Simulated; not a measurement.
# Na8Li6Ru, a composed functional: a self-consistent calculation at fixed positions

Program: an electronic-structure code (development build), plane waves with its own PAW datasets. The cell is a known structure type with other elements put in, at an estimated volume. It was generated, and needn't be a real material.

## Input

Lengths are in Å, energies in eV and positions fractional. Keys for the starting density, mixing and convergence are left out.

```yaml
crystal:
  lattice:
    - [0.0, 4.923021, 4.923021]
    - [4.923021, 0.0, 4.923021]
    - [4.923021, 4.923021, 0.0]
  atoms:
    - { symbol: Na, position: [0.757, 0.243, 0.243] }
    - { symbol: Na, position: [0.243, 0.757, 0.243] }
    - { symbol: Na, position: [0.243, 0.757, 0.757] }
    - { symbol: Na, position: [0.757, 0.243, 0.757] }
    - { symbol: Na, position: [0.243, 0.243, 0.757] }
    - { symbol: Na, position: [0.757, 0.757, 0.243] }
    - { symbol: Na, position: [0.25, 0.25, 0.25] }
    - { symbol: Na, position: [0.75, 0.75, 0.75] }
    - { symbol: Li, position: [0.5, 0.0, 0.0] }
    - { symbol: Li, position: [0.5, 0.0, 0.5] }
    - { symbol: Li, position: [0.0, 0.5, 0.5] }
    - { symbol: Li, position: [0.0, 0.5, 0.0] }
    - { symbol: Li, position: [0.5, 0.5, 0.0] }
    - { symbol: Li, position: [0.0, 0.0, 0.5] }
    - { symbol: Ru, position: [0.0, 0.0, 0.0] }
kpoints:
  mp_grid: { grid: [3, 3, 3], shift: [0.0, 0.0, 0.0] }
magnetization:
  spin_polarized: false
scf:
  occupations: { method: fermi_dirac }
  lower_state_search: "off"
hamiltonian:
  pseudopotentials: { kind: paw }
  xc: { exchange: { rpbe: 0.16, b88: 0.84 }, correlation: lda }
basis:
  ecutwfc: 420
```

## Result

- Free energy: -19175.0919 eV per cell, -1278.3395 eV per atom (its zero depends on the PAW datasets)
- Energy extrapolated to zero smearing: -19175.0167 eV per cell
- Valence electrons: 106
- k-points at the start of the run: 4
- Spin: not polarised

Electrons near each atom are the smooth valence density's integral over a sphere (radii in Å: Na 1.40, Li 1.40, Ru 1.40). The spheres may overlap, only waves up to 11 Å⁻¹ are summed, and the values aren't ionic charges.

| Atom | Electrons |
|---|---|
| Na 1 | 8.71 |
| Na 2 | 8.71 |
| Na 3 | 8.71 |
| Na 4 | 8.71 |
| Na 5 | 8.71 |
| Na 6 | 8.71 |
| Na 7 | 8.59 |
| Na 8 | 8.59 |
| Li 9 | 2.73 |
| Li 10 | 2.73 |
| Li 11 | 2.73 |
| Li 12 | 2.73 |
| Li 13 | 2.73 |
| Li 14 | 2.73 |
| Ru 15 | 15.23 |

Long-wave Fourier components of the smooth valence density, as its integral over the cell times exp(-iG·r), in electrons:

| h k l | d, Å | Re | Im |
|---|---|---|---|
| 0 0 1 | 5.685 | 16.2 | 0.00 |
| 0 1 0 | 5.685 | 16.2 | 0.00 |
| 1 0 0 | 5.685 | 16.2 | 0.00 |
| 1 1 1 | 5.685 | 16.2 | 0.00 |
| 0 1 1 | 4.923 | 8.70 | 0.00 |
| 1 0 1 | 4.923 | 8.70 | 0.00 |
| 1 1 0 | 4.923 | 8.70 | 0.00 |
| 0 1 -1 | 3.481 | 7.20 | 0.00 |
| 1 0 -1 | 3.481 | 7.20 | 0.00 |
| 1 1 2 | 3.481 | 7.20 | 0.00 |
| 1 2 1 | 3.481 | 7.20 | 0.00 |
| 1 -1 0 | 3.481 | 7.20 | 0.00 |
| 2 1 1 | 3.481 | 7.20 | 0.00 |
| 0 1 2 | 2.969 | 8.99 | 0.00 |

This state isn't known to be the ground state.
